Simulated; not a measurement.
# Ca2H2Br2Cu, PBE: a self-consistent calculation at fixed positions

Program: an electronic-structure code (development build), plane waves with its own PAW datasets. The cell is a crystal's, with a point defect. It was generated, and needn't be a real material.

## Input

Lengths are in Å, energies in eV and positions fractional. Keys for the starting density, mixing and convergence are left out.

```yaml
crystal:
  lattice:
    - [4.045369, 0.092344, -0.065783]
    - [0.092344, 4.076814, -0.001852]
    - [-0.134891, -0.003797, 8.446958]
  atoms:
    - { symbol: Ca, position: [0.025338, 0.457076, 0.133591] }
    - { symbol: Ca, position: [0.467561, 0.998032, 0.857828] }
    - { symbol: H, position: [0.979057, 0.947436, 0.999515] }
    - { symbol: H, position: [0.499482, 0.521503, 0.006451] }
    - { symbol: Br, position: [0.012957, 0.518935, 0.663731] }
    - { symbol: Br, position: [0.520038, 0.004678, 0.339695] }
    - { symbol: Cu, position: [0.517692, 0.413145, 0.506247] }
kpoints:
  mp_grid: { grid: [5, 5, 2], shift: [0.0, 0.0, 0.5] }
magnetization:
  spin_polarized: false
scf:
  occupations: { method: fermi_dirac }
  lower_state_search: "off"
hamiltonian:
  pseudopotentials: { kind: paw }
  xc: pbe
basis:
  ecutwfc: 420
```

## Result

- Free energy: -15861.4795 eV per cell, -2265.9256 eV per atom (its zero depends on the PAW datasets)
- Energy extrapolated to zero smearing: -15861.4307 eV per cell
- Valence electrons: 55
- k-points at the start of the run: 25
- Spin: not polarised

Electrons near each atom are the smooth valence density's integral over a sphere (radii in Å: Ca 1.40, H 0.66, Br 1.40, Cu 1.40). The spheres may overlap, only waves up to 11 Å⁻¹ are summed, and the values aren't ionic charges.

| Atom | Electrons |
|---|---|
| Ca 1 | 8.41 |
| Ca 2 | 8.39 |
| H 3 | 0.66 |
| H 4 | 0.65 |
| Br 5 | 6.14 |
| Br 6 | 6.22 |
| Cu 7 | 18.67 |

Long-wave Fourier components of the smooth valence density, as its integral over the cell times exp(-iG·r), in electrons:

| h k l | d, Å | Re | Im |
|---|---|---|---|
| 0 0 1 | 8.444 | -11.2 | 1.06 |
| 0 0 2 | 4.222 | 12.1 | -1.42 |
| 0 1 0 | 4.074 | -13.6 | -9.41 |
| 1 0 0 | 4.041 | -16.1 | -0.39 |
| 1 0 -1 | 3.691 | 15.1 | 0.45 |
| 0 1 1 | 3.669 | 11.7 | 9.91 |
| 0 1 -1 | 3.669 | 14.7 | 4.72 |
| 1 0 1 | 3.600 | 16.7 | -6.94 |
| 1 0 -2 | 2.967 | -13.7 | 16.5 |
| 1 1 0 | 2.936 | -1.62 | 5.53 |
| 0 1 2 | 2.932 | -14.6 | 9.42 |
| 0 1 -2 | 2.931 | -11.0 | -23.6 |
| 1 0 2 | 2.873 | -13.8 | -12.0 |
| 0 0 3 | 2.814 | -16.6 | 0.64 |

This state isn't known to be the ground state.
